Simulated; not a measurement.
# C4Rb2Au2, r2SCAN: a self-consistent calculation at fixed positions

Program: an electronic-structure code (development build), plane waves with its own PAW datasets. The cell is a known structure type with other elements put in, then strained and with its atoms displaced. It was generated, and needn't be a real material.

## Input

Lengths are in Å, energies in eV and positions fractional. Keys for the starting density, mixing and convergence are left out.

```yaml
crystal:
  lattice:
    - [5.085027, 0.042593, 0.005167]
    - [0.042593, 5.151885, 0.020255]
    - [0.008007, 0.031386, 7.958718]
  atoms:
    - { symbol: C, position: [0.125226, 0.495694, 0.48289] }
    - { symbol: C, position: [0.497748, 0.117192, 0.993573] }
    - { symbol: C, position: [0.88909, 0.510531, 0.500421] }
    - { symbol: C, position: [0.491846, 0.88365, 0.00083] }
    - { symbol: Rb, position: [0.99877, 0.988447, 0.243203] }
    - { symbol: Rb, position: [6.9e-05, 0.998489, 0.746103] }
    - { symbol: Au, position: [0.505693, 0.512973, 0.999451] }
    - { symbol: Au, position: [0.501168, 0.494476, 0.507103] }
kpoints:
  mp_grid: { grid: [4, 4, 3], shift: [0.5, 0.0, 0.5] }
magnetization:
  spin_polarized: false
scf:
  occupations: { method: fermi_dirac }
  lower_state_search: "off"
hamiltonian:
  pseudopotentials: { kind: paw }
  xc: r2scan
basis:
  ecutwfc: 500
```

## Result

- Free energy: -33888.2590 eV per cell, -4236.0324 eV per atom (its zero depends on the PAW datasets)
- Energy extrapolated to zero smearing: -33888.2590 eV per cell
- Valence electrons: 72
- k-points at the start of the run: 24
- Spin: not polarised

Electrons near each atom are the smooth valence density's integral over a sphere (radii in Å: C 1.06, Rb 1.40, Au 1.40). The spheres may overlap, only waves up to 11 Å⁻¹ are summed, and the values aren't ionic charges.

| Atom | Electrons |
|---|---|
| C 1 | 4.51 |
| C 2 | 4.42 |
| C 3 | 4.46 |
| C 4 | 4.54 |
| Rb 5 | 7.45 |
| Rb 6 | 7.45 |
| Au 7 | 18.15 |
| Au 8 | 18.20 |

Long-wave Fourier components of the smooth valence density, as the integral over the cell of the density times exp(-iG·r), in electrons:

| h k l | d, Å | Re | Im |
|---|---|---|---|
| 0 0 1 | 7.958 | 0.17 | 0.59 |
| 0 1 0 | 5.151 | -20.5 | 1.40 |
| 1 0 0 | 5.085 | -20.5 | 0.29 |
| 0 1 1 | 4.340 | 11.6 | 1.33 |
| 0 1 -1 | 4.309 | 10.6 | 1.89 |
| 1 0 1 | 4.288 | -11.0 | -0.64 |
| 1 0 -1 | 4.281 | -10.6 | 1.47 |
| 0 0 2 | 3.979 | 29.2 | -1.09 |
| 1 1 0 | 3.649 | 28.9 | -0.60 |
| 1 -1 0 | 3.589 | 28.8 | -0.37 |
| 1 1 1 | 3.326 | 0.63 | -1.44 |
| 1 1 -1 | 3.308 | -0.25 | -2.93 |
| 1 -1 -1 | 3.277 | -0.22 | 0.15 |
| 1 -1 1 | 3.267 | -0.12 | 1.61 |

This state isn't known to be the ground state.
